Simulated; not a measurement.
# Se, PBE: a self-consistent calculation at fixed positions

Program: an electronic-structure code (development build), plane waves with its own PAW datasets. The system is an isolated atom, molecule or cluster in a periodic box.

## Input

Lengths are in Å, energies in eV and positions fractional. Keys for the starting density, mixing and convergence are left out.

```yaml
crystal:
  lattice:
    - [8.38961, 0.0, 0.0]
    - [0.0, 6.353526, 0.0]
    - [0.0, 0.0, 8.805676]
  atoms:
    - { symbol: Se, position: [0.890854, 0.327103, 0.396405] }
kpoints:
  mp_grid: { grid: [1, 1, 1], shift: [0.0, 0.0, 0.0] }
magnetization:
  spin_polarized: false
scf:
  occupations: { method: fermi_dirac }
  lower_state_search: "off"
hamiltonian:
  pseudopotentials: { kind: paw }
  xc: pbe
basis:
  ecutwfc: 420
```

## Result

- Free energy: -5465.9322 eV per cell, -5465.9322 eV per atom (its zero depends on the PAW datasets)
- Energy extrapolated to zero smearing: -5465.7413 eV per cell
- Valence electrons: 16
- k-points at the start of the run: 1
- Spin: not polarised

Electrons near each atom are the smooth valence density's integral over a sphere (radii in Å: Se 1.40). The spheres may overlap, only waves up to 11 Å⁻¹ are summed, and the values aren't ionic charges.

| Atom | Electrons |
|---|---|
| Se 1 | 14.46 |

Long-wave Fourier components of the smooth valence density, as its integral over the cell times exp(-iG·r), in electrons:

| h k l | d, Å | Re | Im |
|---|---|---|---|
| 0 0 1 | 8.806 | -12.0 | -9.16 |
| 1 0 0 | 8.390 | 11.6 | 9.52 |
| 0 1 0 | 6.354 | -6.72 | -12.8 |
| 1 0 1 | 6.074 | -3.31 | -13.9 |
| 1 0 -1 | 6.074 | -14.3 | -0.50 |
| 0 1 1 | 5.152 | -2.27 | 13.5 |
| 0 1 -1 | 5.152 | 12.4 | 5.78 |
| 1 1 0 | 5.065 | 2.73 | -13.4 |
| 1 -1 0 | 5.065 | -12.6 | 5.32 |
| 0 0 2 | 4.403 | 3.46 | 12.5 |
| 1 1 1 | 4.391 | -9.80 | 8.57 |
| 1 1 -1 | 4.391 | 5.66 | 11.7 |
| 1 -1 1 | 4.391 | 12.6 | 3.22 |
| 1 -1 -1 | 4.391 | 6.46 | -11.3 |

This state isn't known to be the ground state.
